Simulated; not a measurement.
# In5CoHo, a composed functional: a self-consistent calculation at fixed positions

Program: an electronic-structure code (development build), plane waves with its own PAW datasets. The cell is a slab in vacuum. It was generated, and needn't be a real material.

## Input

Lengths are in Å, energies in eV and positions fractional. Keys for the starting density, mixing and convergence are left out.

```yaml
crystal:
  lattice:
    - [4.514494, 0.0, 0.0]
    - [0.0859, -8.583793, 0.0]
    - [0.0, 0.0, 12.383827]
  atoms:
    - { symbol: In, position: [0.468825, 0.463771, 0.190481] }
    - { symbol: In, position: [0.00498, 0.32704, 0.023959] }
    - { symbol: In, position: [0.519124, 0.757832, 0.072875] }
    - { symbol: In, position: [0.017441, 0.902368, 0.214822] }
    - { symbol: Co, position: [0.023116, 0.612358, 0.125604], spin: 3.0 }
    - { symbol: In, position: [0.50587, 0.126237, 0.136766] }
    - { symbol: Ho, position: [0.96475, 0.251375, 0.287345], spin: -4.0 }
kpoints:
  mp_grid: { grid: [4, 2, 1], shift: [0.5, 0.0, 0.0] }
magnetization:
  spin_polarized: true
scf:
  occupations: { method: fermi_dirac, width: 0.0157 }
hamiltonian:
  pseudopotentials: { kind: paw }
  xc: { exchange: { rpw86: 0.31, pbe: 0.69 }, correlation: pbe }
basis:
  ecutwfc: 420
```

## Result

- Free energy: -44535.5034 eV per cell, -6362.2148 eV per atom (its zero depends on the PAW datasets)
- Energy extrapolated to zero smearing: -44535.5008 eV per cell
- Valence electrons: 103
- k-points at the start of the run: 4
- Spin: collinear
- Total spin moment of the cell: about -3.0 μB

Electrons near each atom are the smooth valence density's integral over a sphere (radii in Å: In 1.40, Co 1.39, Ho 1.40). The spheres may overlap, only waves up to 11 Å⁻¹ are summed, and the values aren't ionic charges. The spin moments are the program's own, from other spheres that don't overlap.

| Atom | Electrons | Spin moment, μB |
|---|---|---|
| In 1 | 11.58 | -0.01 |
| In 2 | 11.37 | -0.02 |
| In 3 | 11.45 | -0.01 |
| In 4 | 11.44 | -0.01 |
| Co 5 | 16.46 | 0.64 |
| In 6 | 11.50 | 0.00 |
| Ho 7 | 18.89 | -3.37 |

Long-wave Fourier components of the smooth valence density, as its integral over the cell times exp(-iG·r), in electrons:

| h k l | d, Å | Re | Im |
|---|---|---|---|
| 0 0 1 | 12.384 | 46.2 | -72.3 |
| 0 1 0 | 8.584 | -11.1 | -11.8 |
| 0 1 1 | 7.055 | -19.8 | 11.4 |
| 0 1 -1 | 7.055 | -0.48 | 2.45 |
| 0 0 2 | 6.192 | -19.3 | -43.2 |
| 0 1 2 | 5.022 | 11.2 | 19.1 |
| 0 1 -2 | 5.022 | -22.0 | 2.01 |
| 1 0 0 | 4.514 | 21.1 | -0.28 |
| 0 2 0 | 4.292 | -17.2 | -1.61 |
| 1 0 1 | 4.241 | -0.11 | -18.3 |
| 1 0 -1 | 4.241 | -0.02 | 13.8 |
| 0 0 3 | 4.128 | -11.8 | -4.32 |
| 0 2 1 | 4.055 | -7.55 | 3.71 |
| 0 2 -1 | 4.055 | -1.79 | -12.3 |

This state isn't known to be the ground state. An open f shell has many self-consistent states, and a run often ends in a higher one.
